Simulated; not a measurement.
# O4Na2Tl2, r2SCAN: a self-consistent calculation at fixed positions

Program: an electronic-structure code (development build), plane waves with its own PAW datasets. The cell is a slab in vacuum. It was generated, and needn't be a real material.

## Input

Lengths are in Å, energies in eV and positions fractional. Keys for the starting density, mixing and convergence are left out.

```yaml
crystal:
  lattice:
    - [3.326443, 0.0, 0.0]
    - [1.564922, -5.4945, 0.0]
    - [0.0, 0.0, 18.484997]
  atoms:
    - { symbol: O, position: [0.501461, 0.289738, 0.095693] }
    - { symbol: O, position: [0.944101, 0.409978, 0.249362] }
    - { symbol: O, position: [0.85317, 0.780863, 0.017511] }
    - { symbol: O, position: [0.222685, 0.866653, 0.171638] }
    - { symbol: Na, position: [0.810862, 0.548274, 0.130738] }
    - { symbol: Na, position: [0.297165, 0.695667, 0.295491] }
    - { symbol: Tl, position: [0.161305, 0.042775, 0.070835] }
    - { symbol: Tl, position: [0.646259, 0.103005, 0.201423] }
kpoints:
  mp_grid: { grid: [6, 4, 1], shift: [0.5, 0.0, 0.0] }
magnetization:
  spin_polarized: false
scf:
  occupations: { method: fermi_dirac }
  lower_state_search: "off"
hamiltonian:
  pseudopotentials: { kind: paw }
  xc: r2scan
basis:
  ecutwfc: 500
```

## Result

- Free energy: -28162.5627 eV per cell, -3520.3203 eV per atom (its zero depends on the PAW datasets)
- Energy extrapolated to zero smearing: -28162.5185 eV per cell
- Valence electrons: 68
- k-points at the start of the run: 12
- Spin: not polarised

Electrons near each atom are the smooth valence density's integral over a sphere (radii in Å: O 0.95, Na 1.40, Tl 1.40). The spheres may overlap, only waves up to 11 Å⁻¹ are summed, and the values aren't ionic charges.

| Atom | Electrons |
|---|---|
| O 1 | 5.67 |
| O 2 | 5.48 |
| O 3 | 5.39 |
| O 4 | 5.70 |
| Na 5 | 8.54 |
| Na 6 | 8.24 |
| Tl 7 | 11.45 |
| Tl 8 | 11.40 |

Long-wave Fourier components of the smooth valence density, as its integral over the cell times exp(-iG·r), in electrons:

| h k l | d, Å | Re | Im |
|---|---|---|---|
| 0 0 1 | 18.485 | 32.7 | -47.8 |
| 0 0 2 | 9.242 | -11.4 | -31.8 |
| 0 0 3 | 6.162 | -7.93 | -4.54 |
| 0 1 0 | 5.495 | 6.46 | 1.98 |
| 0 1 1 | 5.267 | 8.35 | -3.25 |
| 0 1 -1 | 5.267 | 8.72 | 0.05 |
| 0 1 2 | 4.723 | -1.74 | -6.57 |
| 0 1 -2 | 4.723 | 12.7 | 8.78 |
| 0 0 4 | 4.621 | 1.35 | -7.06 |
| 0 1 3 | 4.101 | -5.28 | 4.90 |
| 0 1 -3 | 4.101 | 0.83 | 13.7 |
| 0 0 5 | 3.697 | -5.53 | -6.64 |
| 0 1 4 | 3.537 | 6.15 | 6.48 |
| 0 1 -4 | 3.537 | -0.98 | 0.28 |

This state isn't known to be the ground state.
